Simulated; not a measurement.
# O2, r2SCAN: a self-consistent calculation at fixed positions

Program: an electronic-structure code (development build), plane waves with its own PAW datasets. The system is an isolated atom, molecule or cluster in a periodic box.

## Input

Lengths are in Å, energies in eV and positions fractional. Keys for the starting density, mixing and convergence are left out.

```yaml
crystal:
  lattice:
    - [9.95151, 0.0, 0.0]
    - [0.0, 10.263986, 0.0]
    - [0.0, 0.0, 11.963815]
  atoms:
    - { symbol: O, position: [0.807966, 0.544188, 0.606048] }
    - { symbol: O, position: [0.700515, 0.50818, 0.635161] }
kpoints:
  mp_grid: { grid: [1, 1, 1], shift: [0.0, 0.0, 0.0] }
magnetization:
  spin_polarized: false
scf:
  occupations: { method: fermi_dirac }
  lower_state_search: "off"
hamiltonian:
  pseudopotentials: { kind: paw }
  xc: r2scan
basis:
  ecutwfc: 500
```

## Result

- Free energy: -1130.5264 eV per cell, -565.2632 eV per atom (its zero depends on the PAW datasets)
- Energy extrapolated to zero smearing: -1130.3878 eV per cell
- Valence electrons: 12
- k-points at the start of the run: 1
- Spin: not polarised

Electrons near each atom are the smooth valence density's integral over a sphere (radii in Å: O 0.95). The spheres may overlap, only waves up to 11 Å⁻¹ are summed, and the values aren't ionic charges.

| Atom | Electrons |
|---|---|
| O 1 | 5.99 |
| O 2 | 5.99 |

Long-wave Fourier components of the smooth valence density, as its integral over the cell times exp(-iG·r), in electrons:

| h k l | d, Å | Re | Im |
|---|---|---|---|
| 0 0 1 | 11.964 | -8.48 | 8.02 |
| 0 1 0 | 10.264 | -11.4 | 1.89 |
| 1 0 0 | 9.951 | 0.29 | 10.9 |
| 0 1 1 | 7.790 | 6.86 | -9.05 |
| 0 1 -1 | 7.790 | 9.21 | 6.21 |
| 1 0 1 | 7.651 | -7.76 | -7.77 |
| 1 0 -1 | 7.651 | 6.86 | -7.65 |
| 1 1 0 | 7.145 | -1.92 | -9.90 |
| 1 -1 0 | 7.145 | 1.50 | -10.8 |
| 1 1 1 | 6.134 | 8.34 | 5.98 |
| 1 1 -1 | 6.134 | -5.02 | 7.89 |
| 1 -1 1 | 6.134 | 6.32 | 8.85 |
| 1 -1 -1 | 6.134 | -8.14 | 6.52 |
| 0 0 2 | 5.982 | 0.59 | -10.7 |

This state isn't known to be the ground state.
